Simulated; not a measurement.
# Mo4S8Ga, PBE: a self-consistent calculation at fixed positions

Program: an electronic-structure code (development build), plane waves with its own PAW datasets. The cell is strained, with displaced atoms. It was generated, and needn't be a real material.

## Input

Lengths are in Å, energies in eV and positions fractional. Keys for the starting density, mixing and convergence are left out.

```yaml
crystal:
  lattice:
    - [0.095697, 4.93901, 5.009716]
    - [4.986649, 0.083871, 5.021542]
    - [5.001776, 4.965962, 0.068745]
  atoms:
    - { symbol: Mo, position: [0.436999, 0.418433, 0.371612] }
    - { symbol: Mo, position: [0.851428, 0.388276, 0.394396] }
    - { symbol: Mo, position: [0.390106, 0.372051, 0.813378] }
    - { symbol: Mo, position: [0.391762, 0.77837, 0.393838] }
    - { symbol: S, position: [0.642506, 0.657859, 0.603272] }
    - { symbol: S, position: [0.128589, 0.64741, 0.604651] }
    - { symbol: S, position: [0.627488, 0.654533, 0.0827] }
    - { symbol: S, position: [0.588777, 0.094034, 0.67196] }
    - { symbol: S, position: [0.118489, 0.111135, 0.13296] }
    - { symbol: S, position: [0.584366, 0.12354, 0.152357] }
    - { symbol: S, position: [0.14339, 0.133288, 0.586836] }
    - { symbol: S, position: [0.142462, 0.625858, 0.132948] }
    - { symbol: Ga, position: [0.002679, 0.008892, 0.983054] }
kpoints:
  mp_grid: { grid: [3, 3, 3], shift: [0.5, 0.5, 0.0] }
magnetization:
  spin_polarized: false
scf:
  occupations: { method: fermi_dirac }
  lower_state_search: "off"
hamiltonian:
  pseudopotentials: { kind: paw }
  xc: pbe
basis:
  ecutwfc: 420
```

## Result

- Free energy: -30829.1097 eV per cell, -2371.4700 eV per atom (its zero depends on the PAW datasets)
- Energy extrapolated to zero smearing: -30829.0144 eV per cell
- Valence electrons: 117
- k-points at the start of the run: 14
- Spin: not polarised

Electrons near each atom are the smooth valence density's integral over a sphere (radii in Å: Mo 1.40, S 1.32, Ga 1.40). The spheres may overlap, only waves up to 11 Å⁻¹ are summed, and the values aren't ionic charges.

| Atom | Electrons |
|---|---|
| Mo 1 | 13.08 |
| Mo 2 | 12.58 |
| Mo 3 | 12.85 |
| Mo 4 | 13.36 |
| S 5 | 5.34 |
| S 6 | 5.99 |
| S 7 | 5.66 |
| S 8 | 5.61 |
| S 9 | 5.48 |
| S 10 | 5.33 |
| S 11 | 5.42 |
| S 12 | 5.41 |
| Ga 13 | 12.54 |

Long-wave Fourier components of the smooth valence density, as the integral over the cell of the density times exp(-iG·r), in electrons:

| h k l | d, Å | Re | Im |
|---|---|---|---|
| 1 1 1 | 5.807 | -14.5 | 5.97 |
| 0 0 1 | 5.701 | -11.1 | -11.6 |
| 0 1 0 | 5.676 | -11.0 | -8.18 |
| 1 0 0 | 5.659 | -12.1 | -12.0 |
| 1 1 0 | 4.981 | 20.6 | -1.99 |
| 0 1 1 | 4.945 | 24.2 | 2.10 |
| 1 0 1 | 4.909 | 17.5 | 0.31 |
| 1 2 1 | 3.538 | 17.2 | 0.70 |
| 1 1 2 | 3.524 | 13.2 | -1.63 |
| 2 1 1 | 3.516 | 13.6 | 11.2 |
| 1 0 -1 | 3.481 | 10.3 | -0.75 |
| 0 1 -1 | 3.477 | 12.4 | -6.72 |
| 1 -1 0 | 3.446 | 12.0 | 1.70 |
| 2 2 1 | 3.026 | 15.2 | 1.95 |

This state isn't known to be the ground state.
